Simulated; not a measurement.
# In2EuIr3, PBE: a self-consistent calculation at fixed positions

Program: an electronic-structure code (development build), plane waves with its own PAW datasets. The cell is a known structure type with other elements put in, at an estimated volume. It was generated, and needn't be a real material.

## Input

Lengths are in Å, energies in eV and positions fractional. Keys for the starting density, mixing and convergence are left out.

```yaml
crystal:
  lattice:
    - [6.44906517, 0.0, 0.0]
    - [-3.22453259, 5.58505545, 0.0]
    - [0.0, 0.0, 3.34600638]
  atoms:
    - { symbol: In, position: [0.3333, 0.6667, 0.0], spin: 0.0 }
    - { symbol: In, position: [0.6666, 0.3333, 0.0], spin: 0.0 }
    - { symbol: Eu, position: [0.0, 0.0, 0.0], spin: 7.0 }
    - { symbol: Ir, position: [0.5, 0.0, 0.5], spin: 1.0 }
    - { symbol: Ir, position: [0.5, 0.5, 0.5], spin: 1.0 }
    - { symbol: Ir, position: [0.0, 0.5, 0.5], spin: 1.0 }
kpoints:
  mp_grid: { grid: [3, 3, 5], shift: [0.0, 0.0, 0.0] }
magnetization:
  spin_polarized: true
  magnetic_field: -4.49
scf:
  occupations: { method: fermi_dirac }
hamiltonian:
  pseudopotentials: { kind: paw }
  xc: pbe
basis:
  ecutwfc: 420
```

## Result

- Free energy: -55765.3750 eV per cell, -9294.2292 eV per atom (its zero depends on the PAW datasets)
- Energy extrapolated to zero smearing: -55765.2975 eV per cell
- Valence electrons: 94
- k-points at the start of the run: 12
- Spin: collinear
- Total spin moment of the cell: about -6.9 μB

Electrons near each atom are the smooth valence density's integral over a sphere (radii in Å: In 1.40, Eu 1.40, Ir 1.40). The spheres may overlap, only waves up to 11 Å⁻¹ are summed, and the values aren't ionic charges. The spin moments are the program's own, from other spheres that don't overlap.

| Atom | Electrons | Spin moment, μB |
|---|---|---|
| In 1 | 12.28 | 0.00 |
| In 2 | 12.28 | 0.00 |
| Eu 3 | 14.70 | -6.81 |
| Ir 4 | 16.09 | 0.03 |
| Ir 5 | 16.09 | 0.03 |
| Ir 6 | 16.09 | 0.03 |

Long-wave Fourier components of the smooth valence density, as its integral over the cell times exp(-iG·r), in electrons:

| h k l | d, Å | Re | Im |
|---|---|---|---|
| 0 1 0 | 5.585 | -11.4 | 0.00 |
| 1 0 0 | 5.585 | -11.4 | 0.00 |
| 1 -1 0 | 5.585 | -11.4 | 0.00 |
| 0 0 1 | 3.346 | -5.91 | 0.00 |
| 1 1 0 | 3.224 | 15.5 | 0.01 |
| 1 -2 0 | 3.224 | 15.5 | 0.01 |
| 2 -1 0 | 3.224 | 15.5 | 0.01 |
| 0 1 1 | 2.870 | 11.6 | 0.00 |
| 0 1 -1 | 2.870 | 11.6 | 0.00 |
| 1 0 1 | 2.870 | 11.6 | 0.00 |
| 1 0 -1 | 2.870 | 11.6 | 0.00 |
| 1 -1 1 | 2.870 | 11.6 | 0.00 |
| 1 -1 -1 | 2.870 | 11.6 | 0.00 |
| 0 2 0 | 2.792 | 29.7 | 0.00 |

This state isn't known to be the ground state.
